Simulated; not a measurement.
# In4Li4Mg4Au4, PBE: a self-consistent calculation at fixed positions

Program: an electronic-structure code (development build), plane waves with its own PAW datasets. The cell is disordered. It was generated, and needn't be a real material.

## Input

Lengths are in Å, energies in eV and positions fractional. Keys for the starting density, mixing and convergence are left out.

```yaml
crystal:
  lattice:
    - [6.596314, 0.335214, -0.22285]
    - [0.264555, 5.869165, 1.317619]
    - [0.015583, -0.007702, 7.893371]
  atoms:
    - { symbol: In, position: [0.698594, 0.042172, 0.794423] }
    - { symbol: In, position: [0.241234, 0.607792, 0.297939] }
    - { symbol: In, position: [0.864261, 0.998443, 0.283174] }
    - { symbol: In, position: [0.975586, 0.312772, 0.472672] }
    - { symbol: Li, position: [0.649332, 0.614158, 0.391167] }
    - { symbol: Li, position: [0.374692, 0.835793, 0.530951] }
    - { symbol: Li, position: [0.579156, 0.188658, 0.456831] }
    - { symbol: Li, position: [0.8725, 0.648744, 0.121158] }
    - { symbol: Mg, position: [0.486438, 0.391353, 0.999391] }
    - { symbol: Mg, position: [0.516915, 0.921029, 0.105572] }
    - { symbol: Mg, position: [0.145894, 0.897921, 0.943091] }
    - { symbol: Mg, position: [0.062252, 0.386059, 0.924924] }
    - { symbol: Au, position: [0.233607, 0.173522, 0.245162] }
    - { symbol: Au, position: [0.3076, 0.220967, 0.699382] }
    - { symbol: Au, position: [0.714217, 0.569567, 0.730026] }
    - { symbol: Au, position: [0.998008, 0.856998, 0.624989] }
kpoints:
  mp_grid: { grid: [3, 3, 3], shift: [0.5, 0.0, 0.5] }
magnetization:
  spin_polarized: false
scf:
  occupations: { method: fermi_dirac }
  lower_state_search: "off"
hamiltonian:
  pseudopotentials: { kind: paw }
  xc: pbe
basis:
  ecutwfc: 420
```

## Result

- Free energy: -83504.1437 eV per cell, -5219.0090 eV per atom (its zero depends on the PAW datasets)
- Energy extrapolated to zero smearing: -83504.0482 eV per cell
- Valence electrons: 180
- k-points at the start of the run: 14
- Spin: not polarised

Electrons near each atom are the smooth valence density's integral over a sphere (radii in Å: In 1.40, Li 1.40, Mg 1.40, Au 1.40). The spheres may overlap, only waves up to 11 Å⁻¹ are summed, and the values aren't ionic charges.

| Atom | Electrons |
|---|---|
| In 1 | 11.55 |
| In 2 | 11.58 |
| In 3 | 11.62 |
| In 4 | 11.66 |
| Li 5 | 2.91 |
| Li 6 | 2.77 |
| Li 7 | 2.85 |
| Li 8 | 2.83 |
| Mg 9 | 8.93 |
| Mg 10 | 9.14 |
| Mg 11 | 9.02 |
| Mg 12 | 9.01 |
| Au 13 | 17.99 |
| Au 14 | 17.89 |
| Au 15 | 17.86 |
| Au 16 | 17.94 |

Long-wave Fourier components of the smooth valence density, as its integral over the cell times exp(-iG·r), in electrons:

| h k l | d, Å | Re | Im |
|---|---|---|---|
| 0 0 1 | 7.693 | -5.69 | 13.5 |
| 1 0 0 | 6.575 | 16.7 | -13.4 |
| 0 1 0 | 5.850 | 15.0 | -15.4 |
| 0 1 1 | 5.251 | -3.26 | -7.57 |
| 1 0 -1 | 5.132 | 2.25 | -3.34 |
| 1 0 1 | 4.875 | -39.6 | -5.04 |
| 1 1 0 | 4.593 | -15.6 | 3.23 |
| 0 1 -1 | 4.227 | 1.95 | 6.18 |
| 1 1 1 | 4.207 | -5.44 | -2.90 |
| 1 -1 0 | 4.177 | 29.3 | -9.95 |
| 1 -1 -1 | 4.007 | -34.7 | -10.4 |
| 0 0 2 | 3.847 | -29.5 | -5.78 |
| 1 1 -1 | 3.724 | -3.50 | 4.89 |
| 0 1 2 | 3.601 | -0.08 | -8.04 |

This state isn't known to be the ground state.
